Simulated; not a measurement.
# Rh3In3La3, a composed functional: a self-consistent calculation at fixed positions

Program: an electronic-structure code (development build), plane waves with its own PAW datasets. The cell is a known structure type with other elements put in, then strained and with its atoms displaced. It was generated, and needn't be a real material.

## Input

Lengths are in Å, energies in eV and positions fractional. Keys for the starting density, mixing and convergence are left out.

```yaml
crystal:
  lattice:
    - [4.077968, 6.501742, 0.008198]
    - [-4.150885, 6.543841, -0.229845]
    - [0.121215, -0.065163, 4.197962]
  atoms:
    - { symbol: Rh, position: [0.006081, 0.975211, 0.42528] }
    - { symbol: In, position: [0.746863, 0.268159, 0.922986] }
    - { symbol: In, position: [0.282598, 0.015279, 0.966141] }
    - { symbol: In, position: [0.011198, 0.75271, 0.017472] }
    - { symbol: La, position: [0.4009, 0.621071, 0.45807] }
    - { symbol: La, position: [0.607203, 0.984437, 0.481907] }
    - { symbol: La, position: [0.997542, 0.354685, 0.472994] }
    - { symbol: Rh, position: [0.362287, 0.303812, 0.971307] }
    - { symbol: Rh, position: [0.71576, 0.6353, 0.957718] }
kpoints:
  mp_grid: { grid: [2, 2, 3], shift: [0, 0, 0] }
magnetization:
  spin_polarized: false
scf:
  occupations: { method: gaussian, width: 0.2634 }
hamiltonian:
  pseudopotentials: { kind: paw }
  xc: { exchange: pbe, correlation: pbe, exx: { coeff: 0.099 } }
basis:
  ecutwfc: 420
```

## Result

The hybrid ran on the mesh above. Its free energy and density were then corrected to a 3×3×4 mesh, by adding the change that a PBE run showed between the two meshes.

- Free energy: -54766.2492 eV per cell, -6085.1388 eV per atom (its zero depends on the PAW datasets)
- Valence electrons: 123
- k-points at the start of the run: 8
- Spin: not polarised

Electrons near each atom are the smooth valence density's integral over a sphere (radii in Å: Rh 1.40, In 1.40, La 1.40). The spheres may overlap, only waves up to 11 Å⁻¹ are summed, and the values aren't ionic charges.

| Atom | Electrons |
|---|---|
| Rh 1 | 16.37 |
| In 2 | 11.56 |
| In 3 | 11.60 |
| In 4 | 11.65 |
| La 5 | 8.16 |
| La 6 | 8.22 |
| La 7 | 8.24 |
| Rh 8 | 16.20 |
| Rh 9 | 16.21 |

Long-wave Fourier components of the smooth valence density, as its integral over the cell times exp(-iG·r), in electrons:

| h k l | d, Å | Re | Im |
|---|---|---|---|
| 0 1 0 | 6.982 | 7.35 | -1.68 |
| 1 0 0 | 6.924 | 5.84 | 2.70 |
| 1 1 0 | 6.520 | 3.49 | -1.27 |
| 0 0 1 | 4.191 | 23.2 | 1.92 |
| 1 -1 0 | 4.109 | 18.9 | -18.9 |
| 1 2 0 | 3.857 | 13.1 | 3.20 |
| 2 1 0 | 3.828 | 24.6 | 3.44 |
| 0 1 -1 | 3.703 | -19.7 | 2.21 |
| 1 0 1 | 3.636 | -16.2 | -7.31 |
| 1 1 -1 | 3.578 | -19.6 | 6.82 |
| 1 0 -1 | 3.537 | -7.20 | 9.55 |
| 0 1 1 | 3.493 | -7.31 | -9.88 |
| 0 2 0 | 3.491 | -4.08 | 0.69 |
| 1 1 1 | 3.475 | -11.6 | -4.16 |

This state isn't known to be the ground state.
